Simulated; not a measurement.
# Si4Mn4Tb2, PBE: a self-consistent calculation at fixed positions

Program: an electronic-structure code (development build), plane waves with its own PAW datasets. The cell is strained, with displaced atoms. It was generated, and needn't be a real material.

## Input

Lengths are in Å, energies in eV and positions fractional. Keys for the starting density, mixing and convergence are left out.

```yaml
crystal:
  lattice:
    - [-1.933154, 1.995217, 5.200413]
    - [3.871406, 0.04361, -0.014459]
    - [0.08722, 7.953227, 0.043123]
  atoms:
    - { symbol: Si, position: [0.753661, 0.386138, 0.31932] }
    - { symbol: Si, position: [0.736158, 0.385617, 0.812777] }
    - { symbol: Si, position: [0.254633, 0.620048, 0.188283] }
    - { symbol: Si, position: [0.236536, 0.607985, 0.689344] }
    - { symbol: Mn, position: [0.482465, 0.258092, 0.625355] }
    - { symbol: Mn, position: [0.501077, 0.274941, 0.125544] }
    - { symbol: Mn, position: [0.497844, 0.761136, 0.875665] }
    - { symbol: Mn, position: [0.491971, 0.747333, 0.375036] }
    - { symbol: Tb, position: [0.002836, 0.986467, 0.00172] }
    - { symbol: Tb, position: [0.991402, 0.007632, 0.488914] }
kpoints:
  mp_grid: { grid: [4, 5, 3], shift: [0.5, 0.0, 0.0] }
magnetization:
  spin_polarized: false
scf:
  occupations: { method: fermi_dirac }
  lower_state_search: "off"
hamiltonian:
  pseudopotentials: { kind: paw }
  xc: pbe
basis:
  ecutwfc: 420
```

## Result

- Free energy: -38020.4687 eV per cell, -3802.0469 eV per atom (its zero depends on the PAW datasets)
- Energy extrapolated to zero smearing: -38019.4832 eV per cell
- Valence electrons: 114
- k-points at the start of the run: 30
- Spin: not polarised

Electrons near each atom are the smooth valence density's integral over a sphere (radii in Å: Si 1.40, Mn 1.40, Tb 1.40). The spheres may overlap, only waves up to 11 Å⁻¹ are summed, and the values aren't ionic charges.

| Atom | Electrons |
|---|---|
| Si 1 | 3.76 |
| Si 2 | 3.80 |
| Si 3 | 3.87 |
| Si 4 | 3.77 |
| Mn 5 | 14.88 |
| Mn 6 | 14.88 |
| Mn 7 | 14.88 |
| Mn 8 | 14.86 |
| Tb 9 | 16.88 |
| Tb 10 | 16.90 |

Long-wave Fourier components of the smooth valence density, as its integral over the cell times exp(-iG·r), in electrons:

| h k l | d, Å | Re | Im |
|---|---|---|---|
| 0 0 1 | 7.396 | -0.04 | -1.37 |
| 1 0 1 | 5.244 | 0.49 | -0.99 |
| 1 0 0 | 5.182 | -21.3 | -1.64 |
| 1 0 2 | 3.726 | 21.2 | 2.04 |
| 0 0 2 | 3.698 | 21.8 | 1.74 |
| 1 0 -1 | 3.659 | -0.88 | 1.21 |
| 1 -1 0 | 3.635 | 24.2 | 0.10 |
| 0 1 0 | 3.617 | 19.5 | 0.62 |
| 0 1 1 | 3.461 | 0.13 | 2.33 |
| 1 -1 1 | 3.410 | -0.10 | -3.86 |
| 1 -1 -1 | 3.133 | -0.58 | -1.23 |
| 0 1 -1 | 3.072 | -0.26 | 1.31 |
| 0 1 2 | 2.805 | -14.2 | 4.41 |
| 2 0 1 | 2.785 | -0.29 | -4.74 |

This state isn't known to be the ground state.
